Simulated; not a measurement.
# GaNb4S8, r2SCAN: a self-consistent calculation at fixed positions

Program: an electronic-structure code (development build), plane waves with its own PAW datasets. The cell is a slab in vacuum. It was generated, and needn't be a real material.

## Input

Lengths are in Å, energies in eV and positions fractional. Keys for the starting density, mixing and convergence are left out.

```yaml
crystal:
  lattice:
    - [7.140439, 0.0, 0.0]
    - [-3.43753, 5.980131, 0.0]
    - [0.0, 0.0, 13.264571]
  atoms:
    - { symbol: Ga, position: [0.231295, 0.768162, 0.305732] }
    - { symbol: Nb, position: [0.713376, 0.738984, 0.125804] }
    - { symbol: Nb, position: [0.901059, 0.109833, 0.369903] }
    - { symbol: Nb, position: [0.74373, 0.309176, 0.127468] }
    - { symbol: Nb, position: [0.279322, 0.27101, 0.13598] }
    - { symbol: S, position: [0.387339, 0.083034, 0.029352] }
    - { symbol: S, position: [0.576242, 0.42395, 0.273146] }
    - { symbol: S, position: [0.401044, 0.599081, 0.02982] }
    - { symbol: S, position: [0.924404, 0.590171, 0.046832] }
    - { symbol: S, position: [0.061742, 0.423705, 0.235224] }
    - { symbol: S, position: [0.926522, 0.094748, 0.049342] }
    - { symbol: S, position: [0.081108, 0.954565, 0.258367] }
    - { symbol: S, position: [0.594977, 0.961855, 0.249561] }
kpoints:
  mp_grid: { grid: [3, 3, 1], shift: [0.5, 0.5, 0.0] }
magnetization:
  spin_polarized: false
scf:
  occupations: { method: fermi_dirac, width: 0.0143 }
  lower_state_search: "off"
hamiltonian:
  pseudopotentials: { kind: paw }
  xc: r2scan
basis:
  ecutwfc: 500
```

## Result

- Free energy: -29296.5267 eV per cell, -2253.5790 eV per atom (its zero depends on the PAW datasets)
- Energy extrapolated to zero smearing: -29296.5203 eV per cell
- Valence electrons: 113
- k-points at the start of the run: 5
- Spin: not polarised

Electrons near each atom are the smooth valence density's integral over a sphere (radii in Å: Ga 1.40, Nb 1.40, S 1.32). The spheres may overlap, only waves up to 11 Å⁻¹ are summed, and the values aren't ionic charges.

| Atom | Electrons |
|---|---|
| Ga 1 | 12.26 |
| Nb 2 | 11.34 |
| Nb 3 | 11.15 |
| Nb 4 | 11.71 |
| Nb 5 | 11.42 |
| S 6 | 5.36 |
| S 7 | 5.31 |
| S 8 | 5.40 |
| S 9 | 5.76 |
| S 10 | 5.54 |
| S 11 | 5.49 |
| S 12 | 5.56 |
| S 13 | 5.45 |

Long-wave Fourier components of the smooth valence density, as the integral over the cell of the density times exp(-iG·r), in electrons:

| h k l | d, Å | Re | Im |
|---|---|---|---|
| 0 0 1 | 13.265 | 34.7 | -76.6 |
| 0 0 2 | 6.632 | -14.1 | -22.7 |
| 1 0 0 | 6.191 | 6.49 | 4.48 |
| 1 -1 0 | 6.071 | 2.61 | 4.31 |
| 0 1 0 | 5.980 | 4.27 | -6.87 |
| 1 0 1 | 5.610 | -6.16 | 0.01 |
| 1 0 -1 | 5.610 | -9.64 | 11.0 |
| 1 -1 1 | 5.520 | 11.0 | -6.43 |
| 1 -1 -1 | 5.520 | 5.90 | -7.15 |
| 0 1 1 | 5.452 | -13.0 | -8.89 |
| 0 1 -1 | 5.452 | -6.15 | -1.86 |
| 1 0 2 | 4.526 | 8.78 | 15.6 |
| 1 0 -2 | 4.526 | -12.3 | -3.26 |
| 1 -1 2 | 4.478 | -1.41 | -11.4 |

This state isn't known to be the ground state.
